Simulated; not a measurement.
# CrCaF6, PBEsol with spin-orbit coupling: a self-consistent calculation at fixed positions

Program: an electronic-structure code (development build), plane waves with its own PAW datasets. The cell is strained, with displaced atoms. It was generated, and needn't be a real material.

## Input

Lengths are in Å, energies in eV and positions fractional. Keys for the starting density, mixing and convergence are left out.

```yaml
crystal:
  lattice:
    - [2.736944, 4.738762, 0.000858]
    - [-2.735987, 4.738209, 0.000849]
    - [-0.000311, -3.158119, 4.833876]
  atoms:
    - { symbol: Cr, position: [0.968695, 0.997736, 0.013601], spin: 3, spin_axis: [0.50014, 0.86594, 0.00016] }
    - { symbol: Ca, position: [0.499935, 0.508813, 0.493591] }
    - { symbol: F, position: [0.253647, 0.591389, 0.796252] }
    - { symbol: F, position: [0.963744, 0.21989, 0.818423] }
    - { symbol: F, position: [0.592811, 0.924127, 0.732099] }
    - { symbol: F, position: [0.771716, 0.390102, 0.261839] }
    - { symbol: F, position: [0.121621, 0.77504, 0.209182] }
    - { symbol: F, position: [0.356819, 0.086948, 0.214605] }
kpoints:
  mp_grid: { grid: [4, 4, 4], shift: [0.0, 0.0, 0.5] }
magnetization:
  noncollinear: true
  spin_orbit: true
scf:
  occupations: { method: fermi_dirac }
hamiltonian:
  pseudopotentials: { kind: paw_fr }
  xc: pbesol
basis:
  ecutwfc: 420
```

## Result

- Free energy: -9950.6364 eV per cell, -1243.8295 eV per atom (its zero depends on the PAW datasets)
- Energy extrapolated to zero smearing: -9950.5715 eV per cell
- Valence electrons: 66
- k-points at the start of the run: 64
- Spin: spinor wavefunctions
- Total spin moment of the cell: about (-1.0, 1.6, -0.8) μB

Electrons near each atom are the smooth valence density's integral over a sphere (radii in Å: Cr 1.40, Ca 1.40, F 0.96). The spheres may overlap, only waves up to 11 Å⁻¹ are summed, and the values aren't ionic charges. The spin moments are the program's own, under a smooth weight round each atom that overlaps its neighbours', so an atom can show some of a neighbour's spin and they needn't add up to the total.

| Atom | Electrons | Spin moment (x, y, z), μB |
|---|---|---|
| Cr 1 | 13.98 | -0.90, 1.46, -0.74 |
| Ca 2 | 8.51 | 0.00, 0.00, 0.00 |
| F 3 | 6.61 | -0.01, 0.01, -0.01 |
| F 4 | 6.61 | -0.02, 0.03, -0.01 |
| F 5 | 6.64 | -0.03, 0.05, -0.03 |
| F 6 | 6.66 | -0.04, 0.07, -0.03 |
| F 7 | 6.74 | -0.11, 0.18, -0.09 |
| F 8 | 6.63 | -0.02, 0.03, -0.01 |

Long-wave Fourier components of the smooth valence density, as its integral over the cell times exp(-iG·r), in electrons:

| h k l | d, Å | Re | Im |
|---|---|---|---|
| 0 0 1 | 4.834 | 10.2 | -1.68 |
| 1 0 0 | 4.506 | 5.75 | -2.40 |
| 0 1 0 | 4.505 | 6.80 | -0.47 |
| 1 1 -1 | 4.504 | 10.3 | 6.61 |
| 1 1 0 | 3.967 | 19.1 | -1.77 |
| 1 0 -1 | 3.967 | 21.4 | -0.42 |
| 0 1 -1 | 3.967 | 19.0 | -0.54 |
| 1 0 1 | 2.880 | 15.8 | -3.43 |
| 0 1 1 | 2.880 | 12.8 | -1.18 |
| 1 1 -2 | 2.879 | 10.0 | -0.09 |
| 1 -1 0 | 2.736 | 0.85 | 3.07 |
| 2 1 -1 | 2.736 | -0.14 | 2.54 |
| 1 2 -1 | 2.736 | -4.14 | 2.53 |
| 1 1 1 | 2.474 | 1.82 | -1.25 |

This state isn't known to be the ground state.
